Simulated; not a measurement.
# Y2O7Ge2, a composed functional: a self-consistent calculation at fixed positions

Program: an electronic-structure code (development build), plane waves with its own PAW datasets. The cell is a crystal's, with a point defect. It was generated, and needn't be a real material.

## Input

Lengths are in Å, energies in eV and positions fractional. Keys for the starting density, mixing and convergence are left out.

```yaml
crystal:
  lattice:
    - [0.072336, 5.117952, -0.091597]
    - [5.116882, 0.072336, -0.023264]
    - [2.619828, 2.69444, -5.603271]
  atoms:
    - { symbol: "Y", position: [0.491068, 0.499745, 0.002059] }
    - { symbol: "Y", position: [0.251484, 0.752789, 0.501462] }
    - { symbol: O, position: [0.256401, 0.350625, 0.840542] }
    - { symbol: O, position: [0.0994, 0.152945, 0.328398] }
    - { symbol: O, position: [0.904057, 0.826362, 0.840452] }
    - { symbol: O, position: [0.496538, 0.895707, 0.675511] }
    - { symbol: O, position: [0.658142, 0.088553, 0.161877] }
    - { symbol: O, position: [0.839162, 0.436178, 0.671387] }
    - { symbol: O, position: [0.193964, 0.762316, 0.165892] }
    - { symbol: Ge, position: [0.005456, 0.998689, 0.010864] }
    - { symbol: Ge, position: [0.738572, 0.240204, 0.512948] }
kpoints:
  mp_grid: { grid: [4, 4, 3], shift: [0.5, 0.5, 0.5] }
magnetization:
  spin_polarized: false
scf:
  occupations: { method: fermi_dirac }
  lower_state_search: "off"
hamiltonian:
  pseudopotentials: { kind: paw }
  xc:
    exchange: { pbe: { weight: 1.0, kappa: 0.601, mu: 0.1356 } }
    correlation: pbesol
basis:
  ecutwfc: 420
```

## Result

- Free energy: -20056.1942 eV per cell, -1823.2904 eV per atom (its zero depends on the PAW datasets)
- Energy extrapolated to zero smearing: -20056.1614 eV per cell
- Valence electrons: 92
- k-points at the start of the run: 24
- Spin: not polarised

Electrons near each atom are the smooth valence density's integral over a sphere (radii in Å: Y 1.40, O 0.95, Ge 1.40). The spheres may overlap, only waves up to 11 Å⁻¹ are summed, and the values aren't ionic charges.

| Atom | Electrons |
|---|---|
| Y 1 | 9.06 |
| Y 2 | 8.97 |
| O 3 | 5.66 |
| O 4 | 5.65 |
| O 5 | 5.62 |
| O 6 | 5.67 |
| O 7 | 5.69 |
| O 8 | 5.60 |
| O 9 | 5.71 |
| Ge 10 | 14.09 |
| Ge 11 | 13.36 |

Long-wave Fourier components of the smooth valence density, as the integral over the cell of the density times exp(-iG·r), in electrons:

| h k l | d, Å | Re | Im |
|---|---|---|---|
| 0 0 1 | 5.543 | 4.09 | 5.06 |
| 1 0 1 | 4.708 | -0.97 | -9.19 |
| 0 1 1 | 4.659 | 1.81 | -1.94 |
| 0 1 0 | 4.630 | 11.5 | -3.99 |
| 1 0 0 | 4.582 | 8.08 | 1.38 |
| 1 1 1 | 3.668 | 3.50 | 0.87 |
| 1 -1 0 | 3.567 | -4.06 | 1.95 |
| 1 1 2 | 3.104 | 28.4 | -5.22 |
| 1 0 2 | 3.047 | 9.63 | 12.0 |
| 1 -1 1 | 3.026 | 31.8 | 1.53 |
| 1 1 0 | 3.016 | 25.2 | 2.52 |
| 0 1 2 | 3.007 | 5.68 | -6.55 |
| 0 1 -1 | 2.984 | 6.32 | 14.1 |
| 1 -1 -1 | 2.974 | 29.6 | -2.27 |

This state isn't known to be the ground state.
